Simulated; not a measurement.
# B4Ni2W4, a composed functional: a self-consistent calculation at fixed positions

Program: an electronic-structure code (development build), plane waves with its own PAW datasets. The cell is a known structure type with other elements put in, then strained and with its atoms displaced. It was generated, and needn't be a real material.

## Input

Lengths are in Å, energies in eV and positions fractional. Keys for the starting density, mixing and convergence are left out.

```yaml
crystal:
  lattice:
    - [5.833955, -0.144793, 0.099427]
    - [-0.144793, 5.717222, 0.140725]
    - [0.055252, 0.078202, 3.279019]
  atoms:
    - { symbol: B, position: [0.412662, 0.89053, 0.003452] }
    - { symbol: B, position: [0.110306, 0.391196, 0.02048] }
    - { symbol: B, position: [0.61451, 0.108013, 0.967945] }
    - { symbol: B, position: [0.908853, 0.586212, 0.006706] }
    - { symbol: Ni, position: [0.994802, 0.005083, 0.001451] }
    - { symbol: Ni, position: [0.512611, 0.504595, 0.01775] }
    - { symbol: W, position: [0.178899, 0.67806, 0.483312] }
    - { symbol: W, position: [0.324353, 0.189479, 0.484161] }
    - { symbol: W, position: [0.824673, 0.308896, 0.505515] }
    - { symbol: W, position: [0.670761, 0.816793, 0.507397] }
kpoints:
  mp_grid: { grid: [3, 3, 6], shift: [0.5, 0.0, 0.5] }
magnetization:
  spin_polarized: false
scf:
  occupations: { method: methfessel_paxton, width: 0.0333 }
  lower_state_search: "off"
hamiltonian:
  pseudopotentials: { kind: paw }
  xc: { exchange: b88, correlation: vwn5 }
basis:
  ecutwfc: 420
```

## Result

- Free energy: -54433.8881 eV per cell, -5443.3888 eV per atom (its zero depends on the PAW datasets)
- Energy extrapolated to zero smearing: -54433.8877 eV per cell
- Valence electrons: 104
- k-points at the start of the run: 27
- Spin: not polarised

Electrons near each atom are the smooth valence density's integral over a sphere (radii in Å: B 1.15, Ni 1.38, W 1.40). The spheres may overlap, only waves up to 11 Å⁻¹ are summed, and the values aren't ionic charges.

| Atom | Electrons |
|---|---|
| B 1 | 3.34 |
| B 2 | 3.38 |
| B 3 | 3.39 |
| B 4 | 3.34 |
| Ni 5 | 18.10 |
| Ni 6 | 18.20 |
| W 7 | 12.67 |
| W 8 | 12.61 |
| W 9 | 12.80 |
| W 10 | 12.69 |

Long-wave Fourier components of the smooth valence density, as its integral over the cell times exp(-iG·r), in electrons:

| h k l | d, Å | Re | Im |
|---|---|---|---|
| 1 0 0 | 5.826 | -0.45 | 1.67 |
| 0 1 0 | 5.707 | -0.43 | -0.88 |
| 1 -1 0 | 4.186 | 18.4 | 2.26 |
| 1 1 0 | 3.976 | 18.8 | -1.15 |
| 0 0 1 | 3.275 | 2.41 | -2.72 |
| 2 0 0 | 2.913 | 11.7 | -1.57 |
| 0 1 1 | 2.903 | 0.20 | 2.09 |
| 1 0 1 | 2.899 | -1.58 | 2.58 |
| 0 2 0 | 2.853 | 9.11 | -1.87 |
| 1 0 -1 | 2.812 | 2.37 | 0.69 |
| 0 1 -1 | 2.781 | 0.02 | -1.66 |
| 2 -1 0 | 2.650 | -15.7 | 2.11 |
| 1 -2 0 | 2.616 | 13.8 | 2.08 |
| 1 1 1 | 2.604 | 26.9 | -2.91 |

This state isn't known to be the ground state.
